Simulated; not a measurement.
# Sc3SnB, r2SCAN: a self-consistent calculation at fixed positions

Program: an electronic-structure code (development build), plane waves with its own PAW datasets. The cell is strained, with displaced atoms. It was generated, and needn't be a real material.

## Input

Lengths are in Å, energies in eV and positions fractional. Keys for the starting density, mixing and convergence are left out.

```yaml
crystal:
  lattice:
    - [4.64633, -0.025499, -0.029204]
    - [-0.025499, 4.713885, -0.093043]
    - [-0.029204, -0.093043, 4.446011]
  atoms:
    - { symbol: Sc, position: [0.999082, 0.500135, 0.501216] }
    - { symbol: Sc, position: [0.513036, 0.996809, 0.490175] }
    - { symbol: Sc, position: [0.505741, 0.492434, 0.997301] }
    - { symbol: Sn, position: [0.005577, 0.002727, 0.012745] }
    - { symbol: B, position: [0.487135, 0.493494, 0.498869] }
kpoints:
  mp_grid: { grid: [4, 4, 4], shift: [0.0, 0.5, 0.5] }
magnetization:
  spin_polarized: false
scf:
  occupations: { method: gaussian, width: 0.1385 }
  lower_state_search: "off"
hamiltonian:
  pseudopotentials: { kind: paw }
  xc: r2scan
basis:
  ecutwfc: 500
```

## Result

- Free energy: -12620.2565 eV per cell, -2524.0513 eV per atom (its zero depends on the PAW datasets)
- Energy extrapolated to zero smearing: -12620.2528 eV per cell
- Valence electrons: 50
- k-points at the start of the run: 32
- Spin: not polarised

Electrons near each atom are the smooth valence density's integral over a sphere (radii in Å: Sc 1.40, Sn 1.40, B 1.15). The spheres may overlap, only waves up to 11 Å⁻¹ are summed, and the values aren't ionic charges.

| Atom | Electrons |
|---|---|
| Sc 1 | 9.61 |
| Sc 2 | 9.57 |
| Sc 3 | 9.70 |
| Sn 4 | 12.36 |
| B 5 | 3.04 |

Long-wave Fourier components of the smooth valence density, as its integral over the cell times exp(-iG·r), in electrons:

| h k l | d, Å | Re | Im |
|---|---|---|---|
| 0 1 0 | 4.711 | 0.12 | -0.52 |
| 1 0 0 | 4.646 | 0.14 | 0.46 |
| 0 0 1 | 4.443 | 0.09 | -1.18 |
| 1 -1 0 | 3.327 | 4.00 | -0.01 |
| 0 1 -1 | 3.300 | 3.95 | 0.75 |
| 1 1 0 | 3.289 | 3.93 | 0.22 |
| 1 0 -1 | 3.232 | 3.76 | -0.16 |
| 1 0 1 | 3.190 | 3.71 | -0.84 |
| 0 1 1 | 3.168 | 3.74 | -1.77 |
| 1 1 -1 | 2.693 | 23.2 | -0.60 |
| 1 -1 1 | 2.688 | 23.2 | -1.39 |
| 1 -1 -1 | 2.639 | 22.7 | -0.99 |
| 1 1 1 | 2.597 | 22.4 | -0.95 |
| 0 2 0 | 2.355 | 22.1 | 0.53 |

This state isn't known to be the ground state.
